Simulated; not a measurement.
# Ca4C6Li2H2, r2SCAN: a self-consistent calculation at fixed positions

Program: an electronic-structure code (development build), plane waves with its own PAW datasets. The cell is disordered. It was generated, and needn't be a real material.

## Input

Lengths are in Å, energies in eV and positions fractional. Keys for the starting density, mixing and convergence are left out.

```yaml
crystal:
  lattice:
    - [6.521664, -0.38917, 0.240114]
    - [-0.719265, 5.831347, 0.107164]
    - [0.369603, -0.494099, 4.813448]
  atoms:
    - { symbol: Ca, position: [0.46513, 0.582113, 0.065427] }
    - { symbol: Ca, position: [0.273752, 0.135674, 0.743594] }
    - { symbol: Ca, position: [0.685819, 0.312278, 0.409899] }
    - { symbol: Ca, position: [0.867544, 0.927579, 0.066475] }
    - { symbol: C, position: [0.057111, 0.292575, 0.265684] }
    - { symbol: C, position: [0.66581, 0.271733, 0.906591] }
    - { symbol: C, position: [0.512811, 0.004487, 0.034633] }
    - { symbol: C, position: [0.911688, 0.447322, 0.997421] }
    - { symbol: C, position: [0.875918, 0.609426, 0.707904] }
    - { symbol: C, position: [0.132284, 0.68384, 0.007674] }
    - { symbol: Li, position: [0.264707, 0.583398, 0.597235] }
    - { symbol: Li, position: [0.633672, 0.85167, 0.597843] }
    - { symbol: H, position: [0.996221, 0.428188, 0.542322] }
    - { symbol: H, position: [0.082492, 0.79378, 0.708065] }
kpoints:
  mp_grid: { grid: [3, 3, 4], shift: [0.0, 0.0, 0.0] }
magnetization:
  spin_polarized: false
scf:
  occupations: { method: tetrahedron }
  lower_state_search: "off"
hamiltonian:
  pseudopotentials: { kind: paw }
  xc: r2scan
basis:
  ecutwfc: 500
```

## Result

- Free energy: -9222.5925 eV per cell, -658.7566 eV per atom (its zero depends on the PAW datasets)
- Valence electrons: 72
- k-points at the start of the run: 19
- Spin: not polarised

Electrons near each atom are the smooth valence density's integral over a sphere (radii in Å: Ca 1.40, C 1.06, Li 1.40, H 0.66). The spheres may overlap, only waves up to 11 Å⁻¹ are summed, and the values aren't ionic charges.

| Atom | Electrons |
|---|---|
| Ca 1 | 8.71 |
| Ca 2 | 8.51 |
| Ca 3 | 8.83 |
| Ca 4 | 8.77 |
| C 5 | 3.42 |
| C 6 | 3.63 |
| C 7 | 3.52 |
| C 8 | 3.57 |
| C 9 | 3.54 |
| C 10 | 3.45 |
| Li 11 | 3.06 |
| Li 12 | 2.83 |
| H 13 | 0.63 |
| H 14 | 0.65 |

Long-wave Fourier components of the smooth valence density, as its integral over the cell times exp(-iG·r), in electrons:

| h k l | d, Å | Re | Im |
|---|---|---|---|
| 1 0 0 | 6.396 | -1.64 | 6.66 |
| 0 1 0 | 5.765 | -4.00 | -4.99 |
| 0 0 1 | 4.806 | 13.7 | 1.72 |
| 1 -1 0 | 4.702 | -1.29 | -2.82 |
| 1 0 1 | 4.050 | 7.90 | -0.23 |
| 1 1 0 | 3.958 | 3.13 | 1.82 |
| 0 1 -1 | 3.831 | 3.86 | 5.19 |
| 1 0 -1 | 3.663 | -7.08 | -0.05 |
| 1 -1 1 | 3.615 | 14.8 | 5.30 |
| 0 1 1 | 3.566 | 1.92 | 10.7 |
| 2 0 0 | 3.198 | -2.01 | 1.63 |
| 1 -1 -1 | 3.154 | -4.03 | 3.70 |
| 1 1 1 | 3.077 | 4.05 | -5.63 |
| 1 1 -1 | 3.034 | 1.22 | 14.2 |

This state isn't known to be the ground state.
